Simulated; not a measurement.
# Pb2Pt4O8, a composed functional: a self-consistent calculation at fixed positions

Program: an electronic-structure code (development build), plane waves with its own PAW datasets. The cell is strained, with displaced atoms. It was generated, and needn't be a real material.

## Input

Lengths are in Å, energies in eV and positions fractional. Keys for the starting density, mixing and convergence are left out.

```yaml
crystal:
  lattice:
    - [6.07744, 0.098923, -0.040393]
    - [-2.72069, 6.070456, 0.016182]
    - [-1.836674, -1.668137, 4.861129]
  atoms:
    - { symbol: Pb, position: [0.757874, 0.860165, 0.130231] }
    - { symbol: Pb, position: [0.247699, 0.164224, 0.864592] }
    - { symbol: Pt, position: [0.977233, 0.478221, 0.469251] }
    - { symbol: Pt, position: [0.517264, 0.005887, 0.49672] }
    - { symbol: Pt, position: [0.05026, 0.512859, 0.03973] }
    - { symbol: Pt, position: [0.492835, 0.497288, 0.488077] }
    - { symbol: O, position: [0.618386, 0.280103, 0.34564] }
    - { symbol: O, position: [0.398222, 0.730462, 0.63573] }
    - { symbol: O, position: [0.351753, 0.500048, 0.132385] }
    - { symbol: O, position: [0.661322, 0.520269, 0.919157] }
    - { symbol: O, position: [0.135227, 0.834813, 0.164118] }
    - { symbol: O, position: [0.860826, 0.152997, 0.844911] }
    - { symbol: O, position: [0.09714, 0.268148, 0.4687] }
    - { symbol: O, position: [0.835842, 0.675178, 0.490452] }
kpoints:
  mp_grid: { grid: [4, 3, 4], shift: [0.0, 0.5, 0.5] }
magnetization:
  spin_polarized: false
scf:
  occupations: { method: fermi_dirac, width: 0.1063 }
  lower_state_search: "off"
hamiltonian:
  pseudopotentials: { kind: paw }
  xc: { exchange: { rpbe: 0.23, rpw86: 0.77 }, correlation: pbe }
basis:
  ecutwfc: 420
```

## Result

- Free energy: -78858.4232 eV per cell, -5632.7445 eV per atom (its zero depends on the PAW datasets)
- Energy extrapolated to zero smearing: -78858.3334 eV per cell
- Valence electrons: 148
- k-points at the start of the run: 24
- Spin: not polarised

Electrons near each atom are the smooth valence density's integral over a sphere (radii in Å: Pb 1.40, Pt 1.40, O 0.95). The spheres may overlap, only waves up to 11 Å⁻¹ are summed, and the values aren't ionic charges.

| Atom | Electrons |
|---|---|
| Pb 1 | 11.99 |
| Pb 2 | 11.99 |
| Pt 3 | 18.04 |
| Pt 4 | 17.12 |
| Pt 5 | 17.63 |
| Pt 6 | 17.61 |
| O 7 | 5.80 |
| O 8 | 5.67 |
| O 9 | 6.02 |
| O 10 | 5.65 |
| O 11 | 5.68 |
| O 12 | 5.66 |
| O 13 | 5.78 |
| O 14 | 5.82 |

Long-wave Fourier components of the smooth valence density, as the integral over the cell of the density times exp(-iG·r), in electrons:

| h k l | d, Å | Re | Im |
|---|---|---|---|
| 0 1 0 | 5.792 | -27.2 | -2.24 |
| 1 -1 0 | 5.213 | -7.71 | 6.39 |
| 1 0 0 | 5.011 | -0.15 | 0.84 |
| 0 0 1 | 4.848 | -17.9 | -10.7 |
| 1 0 -1 | 4.663 | 17.6 | -1.87 |
| 0 1 -1 | 4.493 | -3.73 | -4.41 |
| 1 -1 -1 | 3.899 | 13.2 | -3.39 |
| 1 1 -1 | 3.414 | -14.2 | 6.44 |
| 1 -1 1 | 3.281 | 9.53 | 5.47 |
| 1 -2 0 | 3.272 | -0.70 | 0.56 |
| 0 1 1 | 3.242 | 13.2 | 9.88 |
| 1 1 0 | 3.124 | -20.6 | 0.98 |
| 2 -1 -1 | 2.936 | -23.6 | 5.32 |
| 0 2 -1 | 2.934 | -27.0 | 4.31 |

This state isn't known to be the ground state.
